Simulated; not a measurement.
# Fe2Sb2, PBE +U: a self-consistent calculation at fixed positions

Program: an electronic-structure code (development build), plane waves with its own PAW datasets. The cell is a known structure type with other elements put in, at an estimated volume. It was generated, and needn't be a real material.

## Input

Lengths are in Å, energies in eV and positions fractional. Keys for the starting density, mixing and convergence are left out.

```yaml
crystal:
  lattice:
    - [2.75989726, 2.75989726, 0.0]
    - [-2.75989726, 2.75989726, 0.0]
    - [0.0, 0.0, 5.51979452]
  atoms:
    - { symbol: Fe, position: [0.0, 0.0, 0.0], spin: 1.0 }
    - { symbol: Fe, position: [0.5, 0.5, 0.5], spin: -1.0 }
    - { symbol: Sb, position: [0.0, 0.0, 0.5] }
    - { symbol: Sb, position: [0.5, 0.5, 0.0] }
kpoints:
  mp_grid: { grid: [5, 5, 3], shift: [0.0, 0.0, 0.0] }
magnetization:
  spin_polarized: true
scf:
  occupations: { method: fermi_dirac }
hamiltonian:
  pseudopotentials: { kind: paw }
  xc: pbe
  hubbard:
    projectors: all-electron-ortho-atomic
    sites: [{ species: Fe, l: d, u_eff: 4.64 }]
basis:
  ecutwfc: 420
```

## Result

- Free energy: -21924.3605 eV per cell, -5481.0901 eV per atom (its zero depends on the PAW datasets)
- Energy extrapolated to zero smearing: -21924.3362 eV per cell
- Valence electrons: 62
- k-points at the start of the run: 38 (the crystal's symmetry wasn't imposed)
- Spin: collinear
- Total spin moment of the cell: about 0.0 μB

Electrons near each atom are the smooth valence density's integral over a sphere (radii in Å: Fe 1.40, Sb 1.40). The spheres may overlap, only waves up to 11 Å⁻¹ are summed, and the values aren't ionic charges. The spin moments are the program's own, from other spheres that don't overlap.

| Atom | Electrons | Spin moment, μB |
|---|---|---|
| Fe 1 | 15.29 | 3.14 |
| Fe 2 | 15.29 | -3.14 |
| Sb 3 | 13.19 | -0.02 |
| Sb 4 | 13.19 | 0.02 |

Long-wave Fourier components of the smooth valence density, as its integral over the cell times exp(-iG·r), in electrons:

| h k l | d, Å | Re | Im |
|---|---|---|---|
| 0 1 1 | 3.187 | 4.87 | 0.00 |
| 0 1 -1 | 3.187 | 4.87 | 0.00 |
| 1 0 1 | 3.187 | 4.87 | 0.00 |
| 1 0 -1 | 3.187 | 4.87 | 0.00 |
| 0 0 2 | 2.760 | 38.0 | 0.00 |
| 1 1 0 | 2.760 | 38.1 | 0.00 |
| 1 -1 0 | 2.760 | 38.1 | 0.00 |
| 1 1 1 | 2.469 | 0.12 | 0.00 |
| 1 1 -1 | 2.469 | 0.12 | 0.00 |
| 1 -1 1 | 2.469 | -0.12 | 0.00 |
| 1 -1 -1 | 2.469 | -0.12 | 0.00 |
| 0 2 0 | 1.952 | 27.8 | 0.00 |
| 1 1 2 | 1.952 | 27.8 | 0.00 |
| 1 1 -2 | 1.952 | 27.8 | 0.00 |

This state isn't known to be the ground state.
